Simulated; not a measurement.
# YSi2Sn2Au2Mg2, PBE: a self-consistent calculation at fixed positions

Program: an electronic-structure code (development build), plane waves with its own PAW datasets. The cell is a stack of two films. It was generated, and needn't be a real material.

## Input

Lengths are in Å, energies in eV and positions fractional. Keys for the starting density, mixing and convergence are left out.

```yaml
crystal:
  lattice:
    - [4.070748, -0.000286, -0.006871]
    - [-2.035689, 4.501285, 0.023935]
    - [-0.015895, 0.042968, 9.460379]
  atoms:
    - { symbol: "Y", position: [0.836793, 0.536081, 0.135171] }
    - { symbol: Si, position: [0.586655, 0.978902, 0.094971] }
    - { symbol: Si, position: [0.101303, 0.029188, 0.206978] }
    - { symbol: Sn, position: [0.266472, 0.522017, 0.364255] }
    - { symbol: Sn, position: [0.648823, 0.199794, 0.747637] }
    - { symbol: Au, position: [0.586096, 0.162833, 0.469113] }
    - { symbol: Au, position: [0.908406, 0.874337, 0.826423] }
    - { symbol: Mg, position: [0.988267, 0.83488, 0.521594] }
    - { symbol: Mg, position: [0.233562, 0.432758, 0.879385] }
kpoints:
  mp_grid: { grid: [5, 4, 2], shift: [0.0, 0.5, 0.5] }
magnetization:
  spin_polarized: false
scf:
  occupations: { method: fermi_dirac }
  lower_state_search: "off"
hamiltonian:
  pseudopotentials: { kind: paw }
  xc: pbe
basis:
  ecutwfc: 420
```

## Result

- Free energy: -47312.9841 eV per cell, -5256.9982 eV per atom (its zero depends on the PAW datasets)
- Energy extrapolated to zero smearing: -47312.9197 eV per cell
- Valence electrons: 105
- k-points at the start of the run: 20
- Spin: not polarised

Electrons near each atom are the smooth valence density's integral over a sphere (radii in Å: Y 1.40, Si 1.40, Sn 1.40, Au 1.40, Mg 1.40). The spheres may overlap, only waves up to 11 Å⁻¹ are summed, and the values aren't ionic charges.

| Atom | Electrons |
|---|---|
| Y 1 | 9.40 |
| Si 2 | 3.60 |
| Si 3 | 3.75 |
| Sn 4 | 12.45 |
| Sn 5 | 12.58 |
| Au 6 | 18.06 |
| Au 7 | 18.09 |
| Mg 8 | 9.19 |
| Mg 9 | 9.23 |

Long-wave Fourier components of the smooth valence density, as its integral over the cell times exp(-iG·r), in electrons:

| h k l | d, Å | Re | Im |
|---|---|---|---|
| 0 0 1 | 9.460 | -10.2 | 10.6 |
| 0 0 2 | 4.730 | -0.59 | 23.8 |
| 0 1 0 | 4.501 | 5.07 | -5.50 |
| 0 1 1 | 4.079 | -6.24 | 24.1 |
| 0 1 -1 | 4.050 | -9.47 | -7.93 |
| 1 -1 0 | 3.709 | -3.20 | -7.64 |
| 1 0 0 | 3.709 | 4.92 | 11.1 |
| 1 -1 -1 | 3.461 | 10.8 | -1.40 |
| 1 0 1 | 3.454 | 0.74 | 6.33 |
| 1 0 -1 | 3.452 | 21.9 | -5.29 |
| 1 -1 1 | 3.445 | 15.6 | 15.0 |
| 0 1 2 | 3.276 | 4.13 | -3.89 |
| 0 1 -2 | 3.246 | 1.47 | 2.03 |
| 0 0 3 | 3.153 | -32.2 | -16.6 |

This state isn't known to be the ground state.
